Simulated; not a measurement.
# Fe2F6Li2, r2SCAN +U: a self-consistent calculation at fixed positions

Program: an electronic-structure code (development build), plane waves with its own PAW datasets. The cell is a known structure type with other elements put in, at an estimated volume. It was generated, and needn't be a real material.

## Input

Lengths are in Å, energies in eV and positions fractional. Keys for the starting density, mixing and convergence are left out.

```yaml
crystal:
  lattice:
    - [2.61065598, 4.52178289, 0.0]
    - [-2.61065598, 4.52178289, 0.0]
    - [0.0, -3.01452193, 4.68573071]
  symmetry: { detect: false, time_reversal: true }
  atoms:
    - { symbol: Fe, position: [4.0e-05, 4.0e-05, 0.00012], spin: 4.0 }
    - { symbol: Fe, position: [0.50004, 0.50004, 0.50012], spin: 4.0 }
    - { symbol: F, position: [0.1119, 0.35882, 0.1917] }
    - { symbol: F, position: [0.72098, 0.1119, 0.1917] }
    - { symbol: F, position: [0.35882, 0.72098, 0.1917] }
    - { symbol: F, position: [0.22098, 0.85882, 0.6917] }
    - { symbol: F, position: [0.85882, 0.6119, 0.6917] }
    - { symbol: F, position: [0.6119, 0.22098, 0.6917] }
    - { symbol: Li, position: [0.2804, 0.2804, 0.8412] }
    - { symbol: Li, position: [0.7804, 0.7804, 0.3412] }
kpoints:
  mp_grid: { grid: [4, 4, 4], shift: [0.0, 0.0, 0.5] }
magnetization:
  spin_polarized: true
scf:
  occupations: { method: fermi_dirac }
  lower_state_search: standard
hamiltonian:
  pseudopotentials: { kind: paw }
  xc: r2scan
  hubbard:
    projectors: all-electron-ortho-atomic
    sites: [{ species: Fe, l: d, u_eff: 5.37 }]
basis:
  ecutwfc: 500
```

## Result

- Free energy: -14247.5603 eV per cell, -1424.7560 eV per atom (its zero depends on the PAW datasets)
- Energy extrapolated to zero smearing: -14247.5603 eV per cell
- Valence electrons: 80
- k-points at the start of the run: 32
- Spin: collinear
- Total spin moment of the cell: about 0.0 μB

Electrons near each atom are the smooth valence density's integral over a sphere (radii in Å: Fe 1.40, F 0.96, Li 1.40). The spheres may overlap, only waves up to 11 Å⁻¹ are summed, and the values aren't ionic charges. The spin moments are the program's own, from other spheres that don't overlap.

| Atom | Electrons | Spin moment, μB |
|---|---|---|
| Fe 1 | 15.80 | 3.37 |
| Fe 2 | 15.80 | -3.37 |
| F 3 | 6.80 | 0.02 |
| F 4 | 6.80 | 0.01 |
| F 5 | 6.80 | 0.02 |
| F 6 | 6.80 | -0.02 |
| F 7 | 6.80 | -0.02 |
| F 8 | 6.80 | -0.01 |
| Li 9 | 2.83 | 0.00 |
| Li 10 | 2.83 | 0.00 |

Long-wave Fourier components of the smooth valence density, as its integral over the cell times exp(-iG·r), in electrons:

| h k l | d, Å | Re | Im |
|---|---|---|---|
| 0 1 0 | 4.305 | 0.04 | 0.00 |
| 1 0 0 | 4.305 | -0.04 | 0.00 |
| 0 1 -1 | 3.803 | 26.1 | -3.99 |
| 1 0 -1 | 3.803 | 26.1 | -3.99 |
| 1 1 0 | 3.803 | 26.1 | 3.99 |
| 0 1 1 | 2.775 | 19.6 | -3.67 |
| 1 0 1 | 2.775 | 19.6 | -3.67 |
| 1 1 -2 | 2.775 | 19.6 | 3.65 |
| 1 -1 0 | 2.611 | 10.1 | 0.00 |
| 1 2 -1 | 2.611 | 10.1 | 0.00 |
| 2 1 -1 | 2.611 | 10.1 | 0.00 |
| 0 1 -2 | 2.388 | 0.08 | 0.01 |
| 1 0 -2 | 2.388 | -0.08 | -0.01 |
| 0 0 2 | 2.343 | -2.93 | -15.9 |

This state isn't known to be the ground state.
